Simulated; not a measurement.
# ReYbO6Ba2, r2SCAN: a self-consistent calculation at fixed positions

Program: an electronic-structure code (development build), plane waves with its own PAW datasets. The cell is a known structure type with other elements put in, at an estimated volume. It was generated, and needn't be a real material.

## Input

Lengths are in Å, energies in eV and positions fractional. Keys for the starting density, mixing and convergence are left out.

```yaml
crystal:
  lattice:
    - [0.0, 4.13898891, 4.13898891]
    - [4.13898891, 0.0, 4.13898891]
    - [4.13898891, 4.13898891, 0.0]
  atoms:
    - { symbol: Re, position: [0.0, 0.0, 0.0] }
    - { symbol: Yb, position: [0.5, 0.5, 0.5] }
    - { symbol: O, position: [0.75, 0.25, 0.25] }
    - { symbol: O, position: [0.25, 0.75, 0.25] }
    - { symbol: O, position: [0.25, 0.75, 0.75] }
    - { symbol: O, position: [0.75, 0.25, 0.75] }
    - { symbol: O, position: [0.25, 0.25, 0.75] }
    - { symbol: O, position: [0.75, 0.75, 0.25] }
    - { symbol: Ba, position: [0.25, 0.25, 0.25] }
    - { symbol: Ba, position: [0.75, 0.75, 0.75] }
kpoints:
  mp_grid: { grid: [4, 4, 4], shift: [0.0, 0.0, 0.0] }
magnetization:
  spin_polarized: false
scf:
  occupations: { method: fermi_dirac, width: 0.0422 }
  lower_state_search: standard
hamiltonian:
  pseudopotentials: { kind: paw }
  xc: r2scan
basis:
  ecutwfc: 500
```

## Result

- Free energy: -40037.9117 eV per cell, -4003.7912 eV per atom (its zero depends on the PAW datasets)
- Energy extrapolated to zero smearing: -40037.8896 eV per cell
- Valence electrons: 95
- k-points at the start of the run: 8
- Spin: not polarised

Electrons near each atom are the smooth valence density's integral over a sphere (radii in Å: Re 1.40, Yb 1.40, O 0.95, Ba 1.40). The spheres may overlap, only waves up to 11 Å⁻¹ are summed, and the values aren't ionic charges.

| Atom | Electrons |
|---|---|
| Re 1 | 13.69 |
| Yb 2 | 22.89 |
| O 3 | 5.73 |
| O 4 | 5.73 |
| O 5 | 5.73 |
| O 6 | 5.73 |
| O 7 | 5.73 |
| O 8 | 5.73 |
| Ba 9 | 7.37 |
| Ba 10 | 7.37 |

Long-wave Fourier components of the smooth valence density, as its integral over the cell times exp(-iG·r), in electrons:

| h k l | d, Å | Re | Im |
|---|---|---|---|
| 0 0 1 | 4.779 | -8.82 | 0.00 |
| 0 1 0 | 4.779 | -8.82 | 0.00 |
| 1 0 0 | 4.779 | -8.82 | 0.00 |
| 1 1 1 | 4.779 | -8.82 | 0.00 |
| 0 1 1 | 4.139 | 29.3 | 0.00 |
| 1 0 1 | 4.139 | 29.3 | 0.00 |
| 1 1 0 | 4.139 | 29.3 | 0.00 |
| 0 1 -1 | 2.927 | 21.6 | 0.00 |
| 1 0 -1 | 2.927 | 21.6 | 0.00 |
| 1 1 2 | 2.927 | 21.6 | 0.00 |
| 1 2 1 | 2.927 | 21.6 | 0.00 |
| 1 -1 0 | 2.927 | 21.6 | 0.00 |
| 2 1 1 | 2.927 | 21.6 | 0.00 |
| 0 1 2 | 2.496 | -8.02 | 0.00 |

This state isn't known to be the ground state.
